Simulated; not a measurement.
# YbSbAu, PBE: a self-consistent calculation at fixed positions

Program: an electronic-structure code (development build), plane waves with its own PAW datasets. The cell is a known structure type with other elements put in, then strained and with its atoms displaced. It was generated, and needn't be a real material.

## Input

Lengths are in Å, energies in eV and positions fractional. Keys for the starting density, mixing and convergence are left out.

```yaml
crystal:
  lattice:
    - [0.023697, 3.258604, 3.379175]
    - [3.253306, -0.072772, 3.475644]
    - [3.120971, 3.222738, 0.059563]
  atoms:
    - { symbol: Yb, position: [0.256039, 0.253358, 0.218183] }
    - { symbol: Sb, position: [0.475442, 0.531508, 0.495172] }
    - { symbol: Au, position: [0.004714, 0.013379, 0.900309] }
kpoints:
  mp_grid: { grid: [5, 5, 5], shift: [0.5, 0.0, 0.0] }
magnetization:
  spin_polarized: false
scf:
  occupations: { method: cold, width: 0.073 }
  lower_state_search: "off"
hamiltonian:
  pseudopotentials: { kind: paw }
  xc: pbe
basis:
  ecutwfc: 420
```

## Result

- Free energy: -33429.0511 eV per cell, -11143.0170 eV per atom (its zero depends on the PAW datasets)
- Energy extrapolated to zero smearing: -33429.0517 eV per cell
- Valence electrons: 58
- k-points at the start of the run: 63
- Spin: not polarised

Electrons near each atom are the smooth valence density's integral over a sphere (radii in Å: Yb 1.40, Sb 1.40, Au 1.40). The spheres may overlap, only waves up to 11 Å⁻¹ are summed, and the values aren't ionic charges.

| Atom | Electrons |
|---|---|
| Yb 1 | 22.42 |
| Sb 2 | 13.31 |
| Au 3 | 17.96 |

Long-wave Fourier components of the smooth valence density, as the integral over the cell of the density times exp(-iG·r), in electrons:

| h k l | d, Å | Re | Im |
|---|---|---|---|
| 0 1 0 | 3.904 | 3.16 | -17.8 |
| 1 1 1 | 3.788 | -1.03 | 25.3 |
| 1 0 0 | 3.756 | 2.74 | -20.4 |
| 0 0 1 | 3.696 | 4.35 | -10.2 |
| 1 1 0 | 3.395 | 5.02 | -0.86 |
| 1 0 1 | 3.276 | 2.70 | 6.06 |
| 0 1 1 | 3.171 | 2.97 | 1.78 |
| 1 2 1 | 2.374 | 29.1 | 3.97 |
| 0 1 -1 | 2.369 | 27.2 | -10.5 |
| 2 1 1 | 2.346 | 28.6 | 6.57 |
| 1 -1 0 | 2.317 | 29.0 | 2.64 |
| 1 0 -1 | 2.265 | 26.4 | -7.53 |
| 1 1 2 | 2.241 | 22.7 | 12.2 |
| 1 2 0 | 2.068 | 2.43 | 12.2 |

This state isn't known to be the ground state.
